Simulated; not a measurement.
# FeF6Rb2Na, PBE: a self-consistent calculation at fixed positions

Program: an electronic-structure code (development build), plane waves with its own PAW datasets. The cell is disordered. It was generated, and needn't be a real material.

## Input

Lengths are in Å, energies in eV and positions fractional. Keys for the starting density, mixing and convergence are left out.

```yaml
crystal:
  lattice:
    - [5.157033, -0.726507, -0.76438]
    - [1.486991, 5.463142, -0.967872]
    - [-0.063162, 0.483189, 5.75701]
  atoms:
    - { symbol: Fe, position: [0.713994, 0.061643, 0.517473] }
    - { symbol: F, position: [0.588221, 0.643227, 0.793952] }
    - { symbol: F, position: [0.962572, 0.274145, 0.384879] }
    - { symbol: F, position: [0.865352, 0.366086, 0.676603] }
    - { symbol: F, position: [0.764803, 0.62775, 0.579016] }
    - { symbol: F, position: [0.287627, 0.545629, 0.851347] }
    - { symbol: F, position: [0.063128, 0.692225, 0.661405] }
    - { symbol: Rb, position: [0.961116, 0.755298, 0.140457] }
    - { symbol: Rb, position: [0.294173, 0.076422, 0.814776] }
    - { symbol: Na, position: [0.533761, 0.440457, 0.250906] }
kpoints:
  mp_grid: { grid: [4, 3, 3], shift: [0.0, 0.5, 0.5] }
magnetization:
  spin_polarized: false
scf:
  occupations: { method: fermi_dirac }
  lower_state_search: "off"
hamiltonian:
  pseudopotentials: { kind: paw }
  xc: pbe
basis:
  ecutwfc: 420
```

## Result

- Free energy: -17336.2444 eV per cell, -1733.6244 eV per atom (its zero depends on the PAW datasets)
- Energy extrapolated to zero smearing: -17336.0061 eV per cell
- Valence electrons: 85
- k-points at the start of the run: 19
- Spin: not polarised

Electrons near each atom are the smooth valence density's integral over a sphere (radii in Å: Fe 1.40, F 0.96, Rb 1.40, Na 1.40). The spheres may overlap, only waves up to 11 Å⁻¹ are summed, and the values aren't ionic charges.

| Atom | Electrons |
|---|---|
| Fe 1 | 15.13 |
| F 2 | 6.65 |
| F 3 | 6.66 |
| F 4 | 6.72 |
| F 5 | 6.69 |
| F 6 | 6.66 |
| F 7 | 6.66 |
| Rb 8 | 7.50 |
| Rb 9 | 7.51 |
| Na 10 | 8.27 |

Long-wave Fourier components of the smooth valence density, as its integral over the cell times exp(-iG·r), in electrons:

| h k l | d, Å | Re | Im |
|---|---|---|---|
| 0 0 1 | 5.683 | -18.5 | 16.5 |
| 0 1 0 | 5.668 | -10.5 | 1.66 |
| 1 0 0 | 5.143 | 4.07 | 17.9 |
| 0 1 -1 | 4.158 | 1.12 | 12.5 |
| 1 0 -1 | 4.149 | -10.3 | -23.5 |
| 1 1 0 | 4.092 | 4.79 | 4.76 |
| 0 1 1 | 3.883 | -15.5 | 6.64 |
| 1 1 -1 | 3.633 | -5.71 | 5.79 |
| 1 -1 0 | 3.578 | -1.99 | 1.20 |
| 1 0 1 | 3.548 | -2.77 | -22.5 |
| 1 -1 -1 | 3.121 | 13.5 | -1.34 |
| 1 1 1 | 3.077 | 6.73 | -9.08 |
| 1 -1 1 | 2.942 | 9.85 | -14.2 |
| 0 0 2 | 2.842 | -7.20 | -3.12 |

This state isn't known to be the ground state.
